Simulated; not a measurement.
# O4Zn2IEr, PBE +U: a self-consistent calculation at fixed positions

Program: an electronic-structure code (development build), plane waves with its own PAW datasets. The cell is a known structure type with other elements put in, then strained and with its atoms displaced. It was generated, and needn't be a real material.

## Input

Lengths are in Å, energies in eV and positions fractional. Keys for the starting density, mixing and convergence are left out.

```yaml
crystal:
  lattice:
    - [3.424009, 0.03562, -0.052749]
    - [0.03562, 3.546757, -0.050531]
    - [-0.129567, -0.12412, 8.90893]
  atoms:
    - { symbol: O, position: [0.965991, 0.489354, 0.146034] }
    - { symbol: O, position: [0.483149, 0.007099, 0.148572] }
    - { symbol: O, position: [0.969186, 0.511526, 0.871589] }
    - { symbol: O, position: [0.474365, 0.02982, 0.845999] }
    - { symbol: Zn, position: [0.500479, 0.442457, 0.269191] }
    - { symbol: Zn, position: [0.506867, 0.479865, 0.75192] }
    - { symbol: I, position: [0.994012, 0.977962, 0.509199] }
    - { symbol: Er, position: [0.017916, 0.949096, 0.012581] }
kpoints:
  mp_grid: { grid: [5, 5, 2], shift: [0.0, 0.5, 0.0] }
magnetization:
  spin_polarized: true
scf:
  occupations: { method: fermi_dirac }
hamiltonian:
  pseudopotentials: { kind: paw }
  xc: pbe
  hubbard:
    projectors: all-electron-ortho-atomic
    sites: [{ species: Er, l: f, u_eff: 2.45 }]
    double_counting: amf
basis:
  ecutwfc: 420
```

## Result

- Free energy: -28507.8608 eV per cell, -3563.4826 eV per atom (its zero depends on the PAW datasets)
- Energy extrapolated to zero smearing: -28507.7763 eV per cell
- Valence electrons: 87
- k-points at the start of the run: 26
- Spin: collinear
- Total spin moment of the cell: about 2.8 μB

Electrons near each atom are the smooth valence density's integral over a sphere (radii in Å: O 0.95, Zn 1.40, I 1.40, Er 1.40). The spheres may overlap, only waves up to 11 Å⁻¹ are summed, and the values aren't ionic charges. The spin moments are the program's own, from other spheres that don't overlap.

| Atom | Electrons | Spin moment, μB |
|---|---|---|
| O 1 | 5.72 | -0.02 |
| O 2 | 5.77 | -0.03 |
| O 3 | 5.74 | -0.05 |
| O 4 | 5.69 | -0.05 |
| Zn 5 | 11.60 | 0.00 |
| Zn 6 | 11.86 | -0.01 |
| I 7 | 15.09 | 0.00 |
| Er 8 | 20.73 | 2.90 |

Eigenvalues of the Hubbard occupation matrices (spin up; spin down):

- Er 8 4f: 0.96 0.99 0.99 0.99 1.00 1.00 1.00; 0.03 0.03 0.07 0.90 0.98 0.99 0.99

Long-wave Fourier components of the smooth valence density, as its integral over the cell times exp(-iG·r), in electrons:

| h k l | d, Å | Re | Im |
|---|---|---|---|
| 0 0 1 | 8.903 | 18.0 | -0.94 |
| 0 0 2 | 4.452 | 5.77 | -1.63 |
| 0 1 0 | 3.545 | 9.07 | 1.12 |
| 1 0 0 | 3.422 | 8.93 | -0.23 |
| 0 1 -1 | 3.325 | 5.56 | 3.78 |
| 0 1 1 | 3.263 | 2.31 | 2.35 |
| 1 0 -1 | 3.227 | 5.90 | -0.59 |
| 1 0 1 | 3.163 | 5.58 | -2.54 |
| 0 0 3 | 2.968 | -9.40 | -1.37 |
| 0 1 -2 | 2.811 | 34.7 | 15.2 |
| 1 0 -2 | 2.753 | 39.8 | 3.59 |
| 0 1 2 | 2.736 | 37.0 | 4.23 |
| 1 0 2 | 2.675 | 39.0 | -6.27 |
| 1 1 0 | 2.487 | 19.6 | 5.64 |

This state isn't known to be the ground state. An open f shell has many self-consistent states, and a run often ends in a higher one.
